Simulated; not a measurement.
# Mn2Ti4O6, PBE +U: a self-consistent calculation at fixed positions

Program: an electronic-structure code (development build), plane waves with its own PAW datasets. The cell is a known structure type with other elements put in, at an estimated volume. It was generated, and needn't be a real material.

## Input

Lengths are in Å, energies in eV and positions fractional. Keys for the starting density, mixing and convergence are left out.

```yaml
crystal:
  lattice:
    - [9.80409039, 0.0, 0.0]
    - [0.0, 4.14744713, 0.0]
    - [0.0, 0.0, 3.33246361]
  atoms:
    - { symbol: Mn, position: [0.25, 0.25, 0.3432], spin: 3.15 }
    - { symbol: Mn, position: [0.75, 0.75, 0.6568], spin: 3.15 }
    - { symbol: Ti, position: [0.0843, 0.75, 0.8067], spin: 0.7 }
    - { symbol: Ti, position: [0.4157, 0.75, 0.8067], spin: 0.7 }
    - { symbol: Ti, position: [0.5843, 0.25, 0.1933], spin: 0.7 }
    - { symbol: Ti, position: [0.9157, 0.25, 0.1933], spin: 0.7 }
    - { symbol: O, position: [0.25, 0.75, 0.437] }
    - { symbol: O, position: [0.75, 0.25, 0.563] }
    - { symbol: O, position: [0.09, 0.25, 0.866] }
    - { symbol: O, position: [0.41, 0.25, 0.866] }
    - { symbol: O, position: [0.59, 0.75, 0.134] }
    - { symbol: O, position: [0.91, 0.75, 0.134] }
  symmetry: { detect: false, time_reversal: true }
kpoints:
  mp_grid: { grid: [2, 4, 5], shift: [0.0, 0.0, 0.5] }
magnetization:
  spin_polarized: true
scf:
  occupations: { method: fermi_dirac }
hamiltonian:
  pseudopotentials: { kind: paw }
  xc: pbe
  hubbard:
    projectors: all-electron-ortho-atomic
    sites:
      - { species: Mn, l: d, u_eff: 1.78 }
      - { species: Ti, l: d, u_eff: 4.72 }
basis:
  ecutwfc: 420
```

## Result

- Free energy: -21194.6350 eV per cell, -1766.2196 eV per atom (its zero depends on the PAW datasets)
- Energy extrapolated to zero smearing: -21194.6278 eV per cell
- Valence electrons: 114
- k-points at the start of the run: 22
- Spin: collinear
- Total spin moment of the cell: about 0.0 μB

Electrons near each atom are the smooth valence density's integral over a sphere (radii in Å: Mn 1.40, Ti 1.40, O 0.95). The spheres may overlap, only waves up to 11 Å⁻¹ are summed, and the values aren't ionic charges. The spin moments are the program's own, from other spheres that don't overlap.

| Atom | Electrons | Spin moment, μB |
|---|---|---|
| Mn 1 | 14.24 | 4.03 |
| Mn 2 | 14.24 | -4.03 |
| Ti 3 | 11.31 | -1.24 |
| Ti 4 | 11.31 | -1.24 |
| Ti 5 | 11.31 | 1.24 |
| Ti 6 | 11.31 | 1.24 |
| O 7 | 5.78 | 0.06 |
| O 8 | 5.78 | -0.06 |
| O 9 | 5.78 | 0.06 |
| O 10 | 5.78 | 0.06 |
| O 11 | 5.78 | -0.06 |
| O 12 | 5.78 | -0.06 |

Long-wave Fourier components of the smooth valence density, as its integral over the cell times exp(-iG·r), in electrons:

| h k l | d, Å | Re | Im |
|---|---|---|---|
| 2 0 0 | 4.902 | -8.15 | 0.00 |
| 1 1 0 | 3.820 | -6.66 | 0.00 |
| 1 -1 0 | 3.820 | 6.66 | 0.00 |
| 0 0 1 | 3.333 | 2.93 | 0.00 |
| 1 0 1 | 3.155 | 0.56 | 0.00 |
| 1 0 -1 | 3.155 | -0.56 | 0.00 |
| 2 0 1 | 2.756 | 28.3 | 0.00 |
| 2 0 -1 | 2.756 | 28.3 | 0.00 |
| 0 1 1 | 2.598 | -25.0 | 0.00 |
| 0 1 -1 | 2.598 | 25.0 | 0.00 |
| 3 1 0 | 2.567 | 20.7 | 0.00 |
| 3 -1 0 | 2.567 | -20.7 | 0.00 |
| 1 1 1 | 2.511 | 1.73 | 0.00 |
| 1 1 -1 | 2.511 | 1.64 | 0.00 |

This state isn't known to be the ground state.
